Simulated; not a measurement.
# AuPb2, PBE: a self-consistent calculation at fixed positions

Program: an electronic-structure code (development build), plane waves with its own PAW datasets. The cell is a known structure type with other elements put in, at an estimated volume. It was generated, and needn't be a real material.

## Input

Lengths are in Å, energies in eV and positions fractional. Keys for the starting density, mixing and convergence are left out.

```yaml
crystal:
  lattice:
    - [0.0, 3.445152, 3.445152]
    - [3.445152, 0.0, 3.445152]
    - [3.445152, 3.445152, 0.0]
  atoms:
    - { symbol: Au, position: [0.0, 0.0, 0.0] }
    - { symbol: Pb, position: [0.25, 0.25, 0.25] }
    - { symbol: Pb, position: [0.75, 0.75, 0.75] }
kpoints:
  mp_grid: { grid: [5, 5, 5], shift: [0.0, 0.0, 0.0] }
magnetization:
  spin_polarized: false
scf:
  occupations: { method: fermi_dirac }
  lower_state_search: "off"
hamiltonian:
  pseudopotentials: { kind: paw }
  xc: pbe
basis:
  ecutwfc: 420
```

## Result

- Free energy: -36962.2760 eV per cell, -12320.7587 eV per atom (its zero depends on the PAW datasets)
- Energy extrapolated to zero smearing: -36962.2537 eV per cell
- Valence electrons: 47
- k-points at the start of the run: 10
- Spin: not polarised

Electrons near each atom are the smooth valence density's integral over a sphere (radii in Å: Au 1.40, Pb 1.40). The spheres may overlap, only waves up to 11 Å⁻¹ are summed, and the values aren't ionic charges.

| Atom | Electrons |
|---|---|
| Au 1 | 17.87 |
| Pb 2 | 12.01 |
| Pb 3 | 12.01 |

Long-wave Fourier components of the smooth valence density, as the integral over the cell of the density times exp(-iG·r), in electrons:

| h k l | d, Å | Re | Im |
|---|---|---|---|
| 0 1 0 | 3.978 | 14.3 | 0.00 |
| 1 0 0 | 3.978 | 14.3 | 0.00 |
| 0 0 1 | 3.978 | 14.3 | 0.00 |
| 1 1 1 | 3.978 | 14.3 | 0.00 |
| 1 1 0 | 3.445 | -3.94 | 0.00 |
| 0 1 1 | 3.445 | -3.94 | 0.00 |
| 1 0 1 | 3.445 | -3.94 | 0.00 |
| 1 -1 0 | 2.436 | 21.0 | 0.00 |
| 0 1 -1 | 2.436 | 21.0 | 0.00 |
| 1 0 -1 | 2.436 | 21.0 | 0.00 |
| 1 2 1 | 2.436 | 21.0 | 0.00 |
| 2 1 1 | 2.436 | 21.0 | 0.00 |
| 1 1 2 | 2.436 | 21.0 | 0.00 |
| 0 2 1 | 2.078 | 7.43 | 0.00 |

This state isn't known to be the ground state.
